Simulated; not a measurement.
# ZnWO6Sr2, r2SCAN: a self-consistent calculation at fixed positions

Program: an electronic-structure code (development build), plane waves with its own PAW datasets. The cell is a slab in vacuum. It was generated, and needn't be a real material.

## Input

Lengths are in Å, energies in eV and positions fractional. Keys for the starting density, mixing and convergence are left out.

```yaml
crystal:
  lattice:
    - [5.738904, 0.0, 0.0]
    - [-0.085882, 5.665961, 0.0]
    - [0.0, 0.0, 16.940872]
  atoms:
    - { symbol: Zn, position: [0.906476, 0.096214, 0.187103] }
    - { symbol: W, position: [0.376617, 0.603261, 0.179052] }
    - { symbol: O, position: [0.864881, 0.09369, 0.07308] }
    - { symbol: O, position: [0.662213, 0.327104, 0.193268] }
    - { symbol: O, position: [0.401841, 0.608353, 0.050797] }
    - { symbol: O, position: [0.095763, 0.903903, 0.178111] }
    - { symbol: O, position: [0.653194, 0.867874, 0.186737] }
    - { symbol: O, position: [0.127118, 0.356514, 0.187364] }
    - { symbol: Sr, position: [0.413387, 0.13143, 0.055321] }
    - { symbol: Sr, position: [0.880693, 0.627528, 0.057339] }
kpoints:
  mp_grid: { grid: [3, 3, 1], shift: [0.0, 0.5, 0.0] }
magnetization:
  spin_polarized: false
scf:
  occupations: { method: fermi_dirac }
  lower_state_search: "off"
hamiltonian:
  pseudopotentials: { kind: paw }
  xc: r2scan
basis:
  ecutwfc: 500
```

## Result

- Free energy: -24241.7327 eV per cell, -2424.1733 eV per atom (its zero depends on the PAW datasets)
- Energy extrapolated to zero smearing: -24241.7088 eV per cell
- Valence electrons: 82
- k-points at the start of the run: 5
- Spin: not polarised

Electrons near each atom are the smooth valence density's integral over a sphere (radii in Å: Zn 1.40, W 1.40, O 0.95, Sr 1.40). The spheres may overlap, only waves up to 11 Å⁻¹ are summed, and the values aren't ionic charges.

| Atom | Electrons |
|---|---|
| Zn 1 | 13.36 |
| W 2 | 11.92 |
| O 3 | 5.58 |
| O 4 | 5.51 |
| O 5 | 5.56 |
| O 6 | 5.77 |
| O 7 | 5.56 |
| O 8 | 5.62 |
| Sr 9 | 7.94 |
| Sr 10 | 7.93 |

Long-wave Fourier components of the smooth valence density, as its integral over the cell times exp(-iG·r), in electrons:

| h k l | d, Å | Re | Im |
|---|---|---|---|
| 0 0 1 | 16.941 | 48.8 | -56.7 |
| 0 0 2 | 8.470 | -10.7 | -54.4 |
| 1 0 0 | 5.738 | 1.48 | 2.69 |
| 0 1 0 | 5.666 | 2.51 | -1.12 |
| 0 0 3 | 5.647 | -29.8 | -9.03 |
| 1 0 1 | 5.435 | 1.44 | -1.64 |
| 1 0 -1 | 5.435 | -2.67 | 4.35 |
| 0 1 1 | 5.373 | -1.00 | -2.25 |
| 0 1 -1 | 5.373 | 2.68 | 3.27 |
| 1 0 2 | 4.751 | -2.83 | -2.82 |
| 1 0 -2 | 4.751 | -6.13 | 1.48 |
| 0 1 2 | 4.710 | -2.86 | 0.18 |
| 0 1 -2 | 4.710 | -1.94 | 5.38 |
| 0 0 4 | 4.235 | -0.53 | 16.9 |

This state isn't known to be the ground state.
